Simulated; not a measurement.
# Bi2Cu4O8Li2, r2SCAN: a self-consistent calculation at fixed positions

Program: an electronic-structure code (development build), plane waves with its own PAW datasets. The cell is a known structure type with other elements put in, then strained and with its atoms displaced. It was generated, and needn't be a real material.

## Input

Lengths are in Å, energies in eV and positions fractional. Keys for the starting density, mixing and convergence are left out.

```yaml
crystal:
  lattice:
    - [7.037975, -0.032457, -0.007176]
    - [-0.032457, 6.975467, 0.340331]
    - [-0.004523, 0.214499, 4.13599]
  atoms:
    - { symbol: Bi, position: [0.251367, 0.26041, 0.511161] }
    - { symbol: Bi, position: [0.777369, 0.732048, 0.48418] }
    - { symbol: Cu, position: [0.995517, 0.031691, 0.005519] }
    - { symbol: Cu, position: [0.516337, 0.002518, 0.005342] }
    - { symbol: Cu, position: [0.509708, 0.482795, 0.027731] }
    - { symbol: Cu, position: [0.987812, 0.480355, 0.999064] }
    - { symbol: O, position: [0.262181, 0.975105, 0.198564] }
    - { symbol: O, position: [0.507136, 0.229592, 0.189871] }
    - { symbol: O, position: [0.253512, 0.499606, 0.214002] }
    - { symbol: O, position: [0.98998, 0.25645, 0.235622] }
    - { symbol: O, position: [0.74504, 0.021837, 0.770915] }
    - { symbol: O, position: [0.028398, 0.767492, 0.766922] }
    - { symbol: O, position: [0.723148, 0.462974, 0.736793] }
    - { symbol: O, position: [0.468831, 0.739548, 0.78046] }
    - { symbol: Li, position: [0.753397, 0.258049, 0.524176] }
    - { symbol: Li, position: [0.264582, 0.758288, 0.538594] }
kpoints:
  mp_grid: { grid: [3, 3, 5], shift: [0.0, 0.0, 0.0] }
magnetization:
  spin_polarized: false
scf:
  occupations: { method: fermi_dirac }
  lower_state_search: "off"
hamiltonian:
  pseudopotentials: { kind: paw }
  xc: r2scan
basis:
  ecutwfc: 500
```

## Result

- Free energy: -56300.4361 eV per cell, -3518.7773 eV per atom (its zero depends on the PAW datasets)
- Energy extrapolated to zero smearing: -56300.3298 eV per cell
- Valence electrons: 160
- k-points at the start of the run: 23
- Spin: not polarised

Electrons near each atom are the smooth valence density's integral over a sphere (radii in Å: Bi 1.40, Cu 1.40, O 0.95, Li 1.40). The spheres may overlap, only waves up to 11 Å⁻¹ are summed, and the values aren't ionic charges.

| Atom | Electrons |
|---|---|
| Bi 1 | 12.97 |
| Bi 2 | 12.80 |
| Cu 3 | 18.70 |
| Cu 4 | 19.11 |
| Cu 5 | 19.20 |
| Cu 6 | 19.01 |
| O 7 | 5.59 |
| O 8 | 5.73 |
| O 9 | 5.73 |
| O 10 | 5.78 |
| O 11 | 5.65 |
| O 12 | 5.62 |
| O 13 | 5.72 |
| O 14 | 5.59 |
| Li 15 | 3.98 |
| Li 16 | 3.92 |

Long-wave Fourier components of the smooth valence density, as its integral over the cell times exp(-iG·r), in electrons:

| h k l | d, Å | Re | Im |
|---|---|---|---|
| 1 0 0 | 7.038 | 0.28 | 2.97 |
| 0 1 0 | 6.948 | -1.52 | -9.14 |
| 1 -1 0 | 4.967 | 11.7 | 0.81 |
| 1 1 0 | 4.922 | -11.6 | -2.12 |
| 0 0 1 | 4.121 | 46.9 | -2.59 |
| 0 1 1 | 3.712 | -12.4 | -5.67 |
| 1 0 -1 | 3.558 | 12.0 | -0.15 |
| 1 0 1 | 3.554 | -17.6 | 3.36 |
| 2 0 0 | 3.519 | 38.6 | 1.26 |
| 0 2 0 | 3.474 | 36.8 | 2.13 |
| 0 1 -1 | 3.398 | 18.4 | -8.84 |
| 1 -1 -1 | 3.291 | -14.6 | 7.97 |
| 1 1 1 | 3.275 | 13.0 | 0.72 |
| 2 -1 0 | 3.151 | 4.69 | 3.97 |

This state isn't known to be the ground state.
